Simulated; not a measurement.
# BaMnO3, HSE06: a self-consistent calculation at fixed positions

Program: an electronic-structure code (development build), plane waves with its own PAW datasets. The cell is a known structure type with other elements put in, at an estimated volume. It was generated, and needn't be a real material.

## Input

Lengths are in Å, energies in eV and positions fractional. Keys for the starting density, mixing and convergence are left out.

```yaml
crystal:
  lattice:
    - [3.99958847, 0.0, 0.0]
    - [0.0, 3.99958847, 0.0]
    - [0.0, 0.0, 3.99958847]
  atoms:
    - { symbol: Ba, position: [0.5, 0.5, 0.5] }
    - { symbol: Mn, position: [0.0, 0.0, 0.0], spin: 3.15 }
    - { symbol: O, position: [0.0, 0.0, 0.5] }
    - { symbol: O, position: [0.5, 0.0, 0.0] }
    - { symbol: O, position: [0.0, 0.5, 0.0] }
  symmetry: { detect: false, time_reversal: true }
kpoints:
  mp_grid: { grid: [3, 3, 3], shift: [0, 0, 0] }
magnetization:
  spin_polarized: true
scf:
  occupations: { method: fermi_dirac }
hamiltonian:
  pseudopotentials: { kind: paw }
  xc: hse06
basis:
  ecutwfc: 420
```

## Result

The hybrid ran on the mesh above. Its free energy and density were then corrected to a 5×5×5 mesh, by adding the change that a PBE run showed between the two meshes.

- Free energy: -11556.7455 eV per cell, -2311.3491 eV per atom (its zero depends on the PAW datasets)
- Valence electrons: 43
- k-points at the start of the run: 14
- Spin: collinear
- Total spin moment of the cell: about 3.5 μB

Electrons near each atom are the smooth valence density's integral over a sphere (radii in Å: Ba 1.40, Mn 1.40, O 0.95). The spheres may overlap, only waves up to 11 Å⁻¹ are summed, and the values aren't ionic charges. The spin moments are the program's own, from other spheres that don't overlap.

| Atom | Electrons | Spin moment, μB |
|---|---|---|
| Ba 1 | 7.42 | 0.00 |
| Mn 2 | 14.84 | 3.01 |
| O 3 | 5.65 | 0.12 |
| O 4 | 5.68 | 0.00 |
| O 5 | 5.65 | 0.12 |

Long-wave Fourier components of the smooth valence density, as its integral over the cell times exp(-iG·r), in electrons:

| h k l | d, Å | Re | Im |
|---|---|---|---|
| 0 0 1 | 4.000 | 11.6 | 0.00 |
| 0 1 0 | 4.000 | 11.6 | 0.00 |
| 1 0 0 | 4.000 | 11.5 | 0.00 |
| 0 1 1 | 2.828 | 8.48 | 0.00 |
| 0 1 -1 | 2.828 | 8.48 | 0.00 |
| 1 0 1 | 2.828 | 8.46 | 0.00 |
| 1 0 -1 | 2.828 | 8.46 | 0.00 |
| 1 1 0 | 2.828 | 8.46 | 0.00 |
| 1 -1 0 | 2.828 | 8.46 | 0.00 |
| 1 1 1 | 2.309 | -4.15 | 0.00 |
| 1 1 -1 | 2.309 | -4.15 | 0.00 |
| 1 -1 1 | 2.309 | -4.15 | 0.00 |
| 1 -1 -1 | 2.309 | -4.15 | 0.00 |
| 0 0 2 | 2.000 | 17.4 | 0.00 |

This state isn't known to be the ground state.
